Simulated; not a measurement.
# PrCd7S8, PBE +U: a self-consistent calculation at fixed positions

Program: an electronic-structure code (development build), plane waves with its own PAW datasets. The cell is a crystal's, with a point defect. It was generated, and needn't be a real material.

## Input

Lengths are in Å, energies in eV and positions fractional. Keys for the starting density, mixing and convergence are left out.

```yaml
crystal:
  lattice:
    - [0.0, 5.84501558, 5.84501558]
    - [5.84501558, 0.0, 5.84501558]
    - [5.84501558, 5.84501558, 0.0]
  atoms:
    - { symbol: Pr, position: [0.0, 0.0, 0.0], spin: 2.0 }
    - { symbol: Cd, position: [0.0, 0.0, 0.5] }
    - { symbol: Cd, position: [0.0, 0.5, 0.0] }
    - { symbol: Cd, position: [0.0, 0.5, 0.5] }
    - { symbol: Cd, position: [0.5, 0.0, 0.0] }
    - { symbol: Cd, position: [0.5, 0.0, 0.5] }
    - { symbol: Cd, position: [0.5, 0.5, 0.0] }
    - { symbol: Cd, position: [0.5, 0.5, 0.5] }
    - { symbol: S, position: [0.125, 0.125, 0.125] }
    - { symbol: S, position: [0.125, 0.125, 0.625] }
    - { symbol: S, position: [0.125, 0.625, 0.125] }
    - { symbol: S, position: [0.125, 0.625, 0.625] }
    - { symbol: S, position: [0.625, 0.125, 0.125] }
    - { symbol: S, position: [0.625, 0.125, 0.625] }
    - { symbol: S, position: [0.625, 0.625, 0.125] }
    - { symbol: S, position: [0.625, 0.625, 0.625] }
kpoints:
  mp_grid: { grid: [3, 3, 3], shift: [0.0, 0.0, 0.0] }
magnetization:
  spin_polarized: true
scf:
  occupations: { method: fermi_dirac, width: 0.0316 }
hamiltonian:
  pseudopotentials: { kind: paw }
  xc: pbe
  hubbard:
    projectors: all-electron-ortho-atomic
    sites: [{ species: Pr, l: f, u_eff: 5.92 }]
basis:
  ecutwfc: 420
total_charge: 1
```

## Result

- Free energy: -71951.9912 eV per cell, -4496.9995 eV per atom (its zero depends on the PAW datasets)
- Energy extrapolated to zero smearing: -71951.9912 eV per cell
- Valence electrons: 200
- k-points at the start of the run: 14 (the crystal's symmetry wasn't imposed)
- Spin: collinear
- Total spin moment of the cell: about 2.1 μB

Electrons near each atom are the smooth valence density's integral over a sphere (radii in Å: Pr 1.40, Cd 1.40, S 1.32). The spheres may overlap, only waves up to 11 Å⁻¹ are summed, and the values aren't ionic charges. The spin moments are the program's own, from other spheres that don't overlap.

| Atom | Electrons | Spin moment, μB |
|---|---|---|
| Pr 1 | 10.62 | 1.92 |
| Cd 2 | 18.75 | 0.00 |
| Cd 3 | 18.75 | 0.00 |
| Cd 4 | 18.75 | 0.00 |
| Cd 5 | 18.75 | 0.00 |
| Cd 6 | 18.75 | 0.00 |
| Cd 7 | 18.75 | 0.00 |
| Cd 8 | 18.75 | 0.00 |
| S 9 | 5.47 | -0.01 |
| S 10 | 5.47 | -0.01 |
| S 11 | 5.47 | -0.01 |
| S 12 | 5.35 | 0.00 |
| S 13 | 5.47 | -0.01 |
| S 14 | 5.35 | 0.00 |
| S 15 | 5.35 | 0.00 |
| S 16 | 5.35 | 0.00 |

Eigenvalues of the Hubbard occupation matrices (spin up; spin down):

- Pr 1 4f: 0.01 0.01 0.01 0.01 0.02 1.00 1.00; 0.01 0.01 0.01 0.01 0.01 0.01 0.02

Long-wave Fourier components of the smooth valence density, as its integral over the cell times exp(-iG·r), in electrons:

| h k l | d, Å | Re | Im |
|---|---|---|---|
| 0 0 1 | 6.749 | -7.65 | 0.03 |
| 0 1 0 | 6.749 | -7.65 | 0.03 |
| 1 0 0 | 6.749 | -7.65 | 0.03 |
| 1 1 1 | 6.749 | -7.65 | -0.03 |
| 0 1 1 | 5.845 | -7.70 | 0.00 |
| 1 0 1 | 5.845 | -7.71 | 0.00 |
| 1 1 0 | 5.845 | -7.71 | 0.00 |
| 0 1 -1 | 4.133 | -7.85 | 0.00 |
| 1 0 -1 | 4.133 | -7.85 | 0.00 |
| 1 1 2 | 4.133 | -7.85 | 0.00 |
| 1 2 1 | 4.133 | -7.85 | 0.00 |
| 1 -1 0 | 4.133 | -7.85 | 0.00 |
| 2 1 1 | 4.133 | -7.86 | 0.00 |
| 0 1 2 | 3.525 | -7.90 | -0.05 |

This state isn't known to be the ground state. An open f shell has many self-consistent states, and a run often ends in a higher one.
